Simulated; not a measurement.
# Cr4As12, PBE: a self-consistent calculation at fixed positions

Program: an electronic-structure code (development build), plane waves with its own PAW datasets. The cell is a known structure type with other elements put in, at an estimated volume. It was generated, and needn't be a real material.

## Input

Lengths are in Å, energies in eV and positions fractional. Keys for the starting density, mixing and convergence are left out.

```yaml
crystal:
  lattice:
    - [-4.192009, 4.192009, 4.192009]
    - [4.192009, -4.192009, 4.192009]
    - [4.192009, 4.192009, -4.192009]
  atoms:
    - { symbol: Cr, position: [0.5, 0.5, 0.5] }
    - { symbol: Cr, position: [0.0, 0.0, 0.5] }
    - { symbol: Cr, position: [0.5, 0.0, 0.0] }
    - { symbol: Cr, position: [0.0, 0.5, 0.0] }
    - { symbol: As, position: [0.4942, 0.1459, 0.3483] }
    - { symbol: As, position: [0.7976, 0.1459, 0.6517] }
    - { symbol: As, position: [0.5058, 0.8541, 0.6517] }
    - { symbol: As, position: [0.2024, 0.8541, 0.3483] }
    - { symbol: As, position: [0.3483, 0.4942, 0.1459] }
    - { symbol: As, position: [0.6517, 0.7976, 0.1459] }
    - { symbol: As, position: [0.6517, 0.5058, 0.8541] }
    - { symbol: As, position: [0.3483, 0.2024, 0.8541] }
    - { symbol: As, position: [0.1459, 0.3483, 0.4942] }
    - { symbol: As, position: [0.1459, 0.6517, 0.7976] }
    - { symbol: As, position: [0.8541, 0.6517, 0.5058] }
    - { symbol: As, position: [0.8541, 0.3483, 0.2024] }
kpoints:
  mp_grid: { grid: [3, 3, 3], shift: [0.0, 0.0, 0.0] }
magnetization:
  spin_polarized: false
scf:
  occupations: { method: fermi_dirac, width: 0.0101 }
  lower_state_search: "off"
hamiltonian:
  pseudopotentials: { kind: paw }
  xc: pbe
basis:
  ecutwfc: 420
```

## Result

- Free energy: -71781.8537 eV per cell, -4486.3659 eV per atom (its zero depends on the PAW datasets)
- Energy extrapolated to zero smearing: -71781.8466 eV per cell
- Valence electrons: 236
- k-points at the start of the run: 4
- Spin: not polarised

Electrons near each atom are the smooth valence density's integral over a sphere (radii in Å: Cr 1.40, As 1.40). The spheres may overlap, only waves up to 11 Å⁻¹ are summed, and the values aren't ionic charges.

| Atom | Electrons |
|---|---|
| Cr 1 | 13.77 |
| Cr 2 | 13.77 |
| Cr 3 | 13.77 |
| Cr 4 | 13.77 |
| As 5 | 14.22 |
| As 6 | 14.22 |
| As 7 | 14.22 |
| As 8 | 14.22 |
| As 9 | 14.22 |
| As 10 | 14.22 |
| As 11 | 14.22 |
| As 12 | 14.22 |
| As 13 | 14.22 |
| As 14 | 14.22 |
| As 15 | 14.22 |
| As 16 | 14.22 |

Long-wave Fourier components of the smooth valence density, as its integral over the cell times exp(-iG·r), in electrons:

| h k l | d, Å | Re | Im |
|---|---|---|---|
| 0 0 1 | 5.928 | -17.2 | 0.00 |
| 0 1 0 | 5.928 | -17.2 | 0.00 |
| 0 1 -1 | 5.928 | -17.2 | 0.00 |
| 1 0 0 | 5.928 | -17.2 | 0.00 |
| 1 0 -1 | 5.928 | -17.2 | 0.00 |
| 1 -1 0 | 5.928 | -17.2 | 0.00 |
| 1 1 -1 | 4.192 | -25.4 | 0.00 |
| 1 -1 1 | 4.192 | -25.4 | 0.00 |
| 1 -1 -1 | 4.192 | -25.4 | 0.00 |
| 0 2 -1 | 3.423 | -17.4 | 0.00 |
| 1 1 0 | 3.423 | -17.4 | 0.00 |
| 1 1 -2 | 3.423 | -17.4 | 0.00 |
| 2 0 -1 | 3.423 | -17.4 | 0.00 |
| 2 -1 0 | 3.423 | -17.4 | 0.00 |

This state isn't known to be the ground state.
